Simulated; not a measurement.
# Er8Sb6, r2SCAN: a self-consistent calculation at fixed positions

Program: an electronic-structure code (development build), plane waves with its own PAW datasets. The cell is a known structure type with other elements put in, then strained and with its atoms displaced. It was generated, and needn't be a real material.

## Input

Lengths are in Å, energies in eV and positions fractional. Keys for the starting density, mixing and convergence are left out.

```yaml
crystal:
  lattice:
    - [-4.470605, 4.524593, 4.382089]
    - [4.438335, -4.36189, 4.187115]
    - [4.407981, 4.299266, -4.219385]
  atoms:
    - { symbol: Er, position: [0.154479, 0.151505, 0.141779] }
    - { symbol: Er, position: [0.860474, 0.516251, 0.021607] }
    - { symbol: Er, position: [0.499482, 0.003015, 0.344065] }
    - { symbol: Er, position: [0.986223, 0.85418, 0.500711] }
    - { symbol: Er, position: [0.347953, 0.487927, 0.00167] }
    - { symbol: Er, position: [0.664506, 0.651599, 0.658518] }
    - { symbol: Er, position: [0.995317, 0.346696, 0.502833] }
    - { symbol: Er, position: [0.503946, 0.992199, 0.860951] }
    - { symbol: Sb, position: [0.247474, 0.624254, 0.376355] }
    - { symbol: Sb, position: [0.37134, 0.236937, 0.625719] }
    - { symbol: Sb, position: [0.754732, 0.879762, 0.126438] }
    - { symbol: Sb, position: [0.123499, 0.735756, 0.871416] }
    - { symbol: Sb, position: [0.626237, 0.382542, 0.248937] }
    - { symbol: Sb, position: [0.854118, 0.112913, 0.730523] }
kpoints:
  mp_grid: { grid: [3, 3, 3], shift: [0.5, 0.5, 0.0] }
magnetization:
  spin_polarized: false
scf:
  occupations: { method: fermi_dirac }
  lower_state_search: standard
hamiltonian:
  pseudopotentials: { kind: paw }
  xc: r2scan
basis:
  ecutwfc: 500
```

## Result

- Free energy: -135783.0471 eV per cell, -9698.7891 eV per atom (its zero depends on the PAW datasets)
- Energy extrapolated to zero smearing: -135781.5996 eV per cell
- Valence electrons: 266
- k-points at the start of the run: 14
- Spin: not polarised

Electrons near each atom are the smooth valence density's integral over a sphere (radii in Å: Er 1.40, Sb 1.40). The spheres may overlap, only waves up to 11 Å⁻¹ are summed, and the values aren't ionic charges.

| Atom | Electrons |
|---|---|
| Er 1 | 20.11 |
| Er 2 | 20.14 |
| Er 3 | 20.14 |
| Er 4 | 20.17 |
| Er 5 | 20.13 |
| Er 6 | 20.12 |
| Er 7 | 20.14 |
| Er 8 | 20.13 |
| Sb 9 | 13.46 |
| Sb 10 | 13.45 |
| Sb 11 | 13.51 |
| Sb 12 | 13.51 |
| Sb 13 | 13.53 |
| Sb 14 | 13.50 |

Long-wave Fourier components of the smooth valence density, as its integral over the cell times exp(-iG·r), in electrons:

| h k l | d, Å | Re | Im |
|---|---|---|---|
| 1 -1 0 | 6.289 | 1.53 | -0.68 |
| 1 0 0 | 6.262 | 1.88 | 3.49 |
| 0 0 1 | 6.202 | 1.28 | -2.31 |
| 1 0 -1 | 6.175 | -2.59 | -4.76 |
| 0 1 0 | 6.131 | 1.26 | 1.41 |
| 0 1 -1 | 6.032 | -0.14 | -0.21 |
| 1 -1 -1 | 4.423 | 2.72 | -2.35 |
| 1 -1 1 | 4.409 | -2.01 | 0.19 |
| 1 1 -1 | 4.282 | -3.03 | 1.77 |
| 2 -1 0 | 3.652 | 22.7 | 0.01 |
| 2 -1 -1 | 3.638 | 20.8 | -5.90 |
| 1 0 1 | 3.609 | -24.1 | -5.08 |
| 2 0 -1 | 3.593 | -20.9 | 0.20 |
| 0 1 1 | 3.587 | -24.1 | 2.16 |

This state isn't known to be the ground state.
